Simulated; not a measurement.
# Cd2Au2S4Cs2, PBE: a self-consistent calculation at fixed positions

Program: an electronic-structure code (development build), plane waves with its own PAW datasets. The cell is strained, with displaced atoms. It was generated, and needn't be a real material.

## Input

Lengths are in Å, energies in eV and positions fractional. Keys for the starting density, mixing and convergence are left out.

```yaml
crystal:
  lattice:
    - [6.565916, 0.025507, -0.008032]
    - [3.25573, -6.868954, -0.043956]
    - [0.007366, -0.03431, -5.954709]
  atoms:
    - { symbol: Cd, position: [0.732467, 0.002647, 0.488229] }
    - { symbol: Cd, position: [0.233093, 0.009128, 0.506464] }
    - { symbol: Au, position: [0.490796, 0.991911, 0.001816] }
    - { symbol: Au, position: [0.994169, 0.000788, 0.005574] }
    - { symbol: S, position: [0.601739, 0.779505, 0.725297] }
    - { symbol: S, position: [0.879313, 0.230017, 0.711842] }
    - { symbol: S, position: [0.387292, 0.213945, 0.285726] }
    - { symbol: S, position: [0.113724, 0.784881, 0.280716] }
    - { symbol: Cs, position: [0.240762, 0.501825, 0.781162] }
    - { symbol: Cs, position: [0.74833, 0.494183, 0.236325] }
kpoints:
  mp_grid: { grid: [3, 3, 3], shift: [0.0, 0.5, 0.5] }
magnetization:
  spin_polarized: false
scf:
  occupations: { method: fermi_dirac }
  lower_state_search: "off"
hamiltonian:
  pseudopotentials: { kind: paw }
  xc: pbe
basis:
  ecutwfc: 420
```

## Result

- Free energy: -57764.2580 eV per cell, -5776.4258 eV per atom (its zero depends on the PAW datasets)
- Energy extrapolated to zero smearing: -57764.2580 eV per cell
- Valence electrons: 120
- k-points at the start of the run: 14
- Spin: not polarised

Electrons near each atom are the smooth valence density's integral over a sphere (radii in Å: Cd 1.40, Au 1.40, S 1.32, Cs 1.40). The spheres may overlap, only waves up to 11 Å⁻¹ are summed, and the values aren't ionic charges.

| Atom | Electrons |
|---|---|
| Cd 1 | 18.75 |
| Cd 2 | 18.78 |
| Au 3 | 18.06 |
| Au 4 | 18.04 |
| S 5 | 5.48 |
| S 6 | 5.39 |
| S 7 | 5.47 |
| S 8 | 5.50 |
| Cs 9 | 6.69 |
| Cs 10 | 6.69 |

Long-wave Fourier components of the smooth valence density, as its integral over the cell times exp(-iG·r), in electrons:

| h k l | d, Å | Re | Im |
|---|---|---|---|
| 0 1 0 | 6.881 | 60.7 | -0.77 |
| 0 0 1 | 5.954 | -4.34 | -1.43 |
| 1 0 0 | 5.944 | -0.14 | -0.44 |
| 1 1 0 | 5.908 | -0.50 | -1.96 |
| 0 1 1 | 4.529 | -4.80 | 0.67 |
| 0 1 -1 | 4.477 | -4.35 | 4.10 |
| 1 0 -1 | 4.213 | -1.30 | -0.57 |
| 1 1 1 | 4.209 | 2.57 | -1.04 |
| 1 0 1 | 4.201 | 1.33 | -0.91 |
| 1 1 -1 | 4.179 | -1.44 | 0.12 |
| 1 -1 0 | 3.775 | -0.47 | 0.34 |
| 1 2 0 | 3.747 | -1.37 | -1.38 |
| 0 2 0 | 3.441 | 50.5 | -0.44 |
| 2 1 0 | 3.283 | 16.1 | -1.04 |

This state isn't known to be the ground state.
